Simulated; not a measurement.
# Zn2Fe4O8, a composed functional: a self-consistent calculation at fixed positions

Program: an electronic-structure code (development build), plane waves with its own PAW datasets. The cell is a crystal's, with a point defect. It was generated, and needn't be a real material. It carries a charge of +1 e.

## Input

Lengths are in Å, energies in eV and positions fractional. Keys for the starting density, mixing and convergence are left out.

```yaml
crystal:
  lattice:
    - [0.037656, 4.299344, 4.346038]
    - [4.193618, 0.038438, 4.345256]
    - [4.223167, 4.328112, 0.008888]
  atoms:
    - { symbol: Zn, position: [0.008554, 0.994085, 0.991368] }
    - { symbol: Zn, position: [0.256396, 0.23714, 0.256767] }
    - { symbol: Fe, position: [0.627617, 0.620413, 0.634452] }
    - { symbol: Fe, position: [0.126909, 0.629104, 0.619603] }
    - { symbol: Fe, position: [0.623948, 0.632725, 0.127106] }
    - { symbol: O, position: [0.627477, 0.127818, 0.612392] }
    - { symbol: O, position: [0.382584, 0.37161, 0.380359] }
    - { symbol: O, position: [0.38007, 0.870174, 0.875] }
    - { symbol: O, position: [0.366159, 0.384822, 0.864934] }
    - { symbol: O, position: [0.875519, 0.388939, 0.866634] }
    - { symbol: Fe, position: [0.861483, 0.379467, 0.386809] }
    - { symbol: O, position: [0.885319, 0.866231, 0.870612] }
    - { symbol: O, position: [0.384025, 0.861931, 0.37314] }
    - { symbol: O, position: [0.866842, 0.869371, 0.385451] }
kpoints:
  mp_grid: { grid: [4, 4, 4], shift: [0.5, 0.5, 0.0] }
magnetization:
  spin_polarized: false
scf:
  occupations: { method: methfessel_paxton, width: 0.0853 }
  lower_state_search: "off"
hamiltonian:
  pseudopotentials: { kind: paw }
  xc: { exchange: b88, correlation: lyp }
total_charge: 1
basis:
  ecutwfc: 420
```

## Result

- Free energy: -29158.1779 eV per cell, -2082.7270 eV per atom (its zero depends on the PAW datasets)
- Energy extrapolated to zero smearing: -29158.1766 eV per cell
- Valence electrons: 135
- k-points at the start of the run: 32
- Spin: not polarised

Electrons near each atom are the smooth valence density's integral over a sphere (radii in Å: Zn 1.40, Fe 1.40, O 0.95). The spheres may overlap, only waves up to 11 Å⁻¹ are summed, and the values aren't ionic charges.

| Atom | Electrons |
|---|---|
| Zn 1 | 12.23 |
| Zn 2 | 12.48 |
| Fe 3 | 15.84 |
| Fe 4 | 15.55 |
| Fe 5 | 15.74 |
| O 6 | 5.19 |
| O 7 | 5.47 |
| O 8 | 5.55 |
| O 9 | 5.47 |
| O 10 | 5.57 |
| Fe 11 | 16.23 |
| O 12 | 5.52 |
| O 13 | 5.62 |
| O 14 | 5.47 |

Long-wave Fourier components of the smooth valence density, as the integral over the cell of the density times exp(-iG·r), in electrons:

| h k l | d, Å | Re | Im |
|---|---|---|---|
| 1 1 1 | 4.968 | -9.76 | 2.49 |
| 0 0 1 | 4.954 | -11.4 | -0.68 |
| 1 0 0 | 4.909 | 1.16 | 9.81 |
| 0 1 0 | 4.908 | -21.6 | 11.6 |
| 1 1 0 | 4.341 | 0.41 | -16.9 |
| 1 0 1 | 4.294 | 0.35 | 0.84 |
| 0 1 1 | 4.189 | 1.28 | 0.47 |
| 2 1 1 | 3.056 | 2.68 | 0.55 |
| 0 1 -1 | 3.050 | 31.0 | 3.36 |
| 1 1 2 | 3.023 | 16.8 | 2.33 |
| 1 2 1 | 3.017 | 30.8 | -0.56 |
| 1 0 -1 | 3.012 | 2.74 | -3.74 |
| 1 -1 0 | 2.975 | 16.5 | -2.98 |
| 2 2 1 | 2.613 | 22.3 | -12.1 |

This state isn't known to be the ground state. Spin polarisation was switched off, and a magnetic state may lie much lower.
